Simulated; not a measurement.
# Ir4Sb4S4, PBE: a self-consistent calculation at fixed positions

Program: an electronic-structure code (development build), plane waves with its own PAW datasets. The cell is strained, with displaced atoms. It was generated, and needn't be a real material.

## Input

Lengths are in Å, energies in eV and positions fractional. Keys for the starting density, mixing and convergence are left out.

```yaml
crystal:
  lattice:
    - [6.335202, -0.15593, -0.02549]
    - [-0.15593, 6.187716, 0.129037]
    - [-0.02549, 0.129037, 6.040913]
  atoms:
    - { symbol: Ir, position: [0.00031, 0.279095, 0.01334] }
    - { symbol: Ir, position: [0.980101, 0.708051, 0.525331] }
    - { symbol: Ir, position: [0.515042, 0.303722, 0.508137] }
    - { symbol: Ir, position: [0.539792, 0.767192, 0.020185] }
    - { symbol: Sb, position: [0.385319, 0.60658, 0.357953] }
    - { symbol: Sb, position: [0.619082, 0.379877, 0.856179] }
    - { symbol: Sb, position: [0.130804, 0.610344, 0.8753] }
    - { symbol: Sb, position: [0.87145, 0.388318, 0.40716] }
    - { symbol: S, position: [0.628848, 0.908784, 0.630716] }
    - { symbol: S, position: [0.380142, 0.128956, 0.121868] }
    - { symbol: S, position: [0.88897, 0.856093, 0.135267] }
    - { symbol: S, position: [0.147614, 0.096354, 0.604136] }
kpoints:
  mp_grid: { grid: [3, 3, 3], shift: [0.5, 0.0, 0.5] }
magnetization:
  spin_polarized: false
scf:
  occupations: { method: fermi_dirac }
  lower_state_search: "off"
hamiltonian:
  pseudopotentials: { kind: paw }
  xc: pbe
basis:
  ecutwfc: 420
```

## Result

- Free energy: -77284.9579 eV per cell, -6440.4132 eV per atom (its zero depends on the PAW datasets)
- Energy extrapolated to zero smearing: -77284.9466 eV per cell
- Valence electrons: 152
- k-points at the start of the run: 14
- Spin: not polarised

Electrons near each atom are the smooth valence density's integral over a sphere (radii in Å: Ir 1.40, Sb 1.40, S 1.32). The spheres may overlap, only waves up to 11 Å⁻¹ are summed, and the values aren't ionic charges.

| Atom | Electrons |
|---|---|
| Ir 1 | 16.07 |
| Ir 2 | 16.37 |
| Ir 3 | 16.65 |
| Ir 4 | 16.08 |
| Sb 5 | 13.52 |
| Sb 6 | 13.44 |
| Sb 7 | 13.53 |
| Sb 8 | 13.70 |
| S 9 | 5.21 |
| S 10 | 5.21 |
| S 11 | 5.34 |
| S 12 | 5.16 |

Long-wave Fourier components of the smooth valence density, as its integral over the cell times exp(-iG·r), in electrons:

| h k l | d, Å | Re | Im |
|---|---|---|---|
| 1 0 0 | 6.329 | -1.22 | 6.52 |
| 0 1 0 | 6.178 | -34.6 | -0.21 |
| 0 0 1 | 6.037 | -2.13 | 1.58 |
| 1 -1 0 | 4.535 | -12.0 | -2.00 |
| 0 1 1 | 4.411 | 8.72 | 1.29 |
| 1 0 -1 | 4.383 | 1.22 | -4.93 |
| 1 0 1 | 4.354 | -1.76 | -0.28 |
| 1 1 0 | 4.315 | 6.85 | 0.54 |
| 0 1 -1 | 4.230 | 5.08 | 3.22 |
| 1 -1 -1 | 3.689 | -15.7 | 34.6 |
| 1 -1 1 | 3.565 | 13.3 | 26.8 |
| 1 1 1 | 3.552 | -19.7 | -23.0 |
| 1 1 -1 | 3.470 | 5.76 | -23.3 |
| 2 0 0 | 3.165 | 40.8 | -4.52 |

This state isn't known to be the ground state.
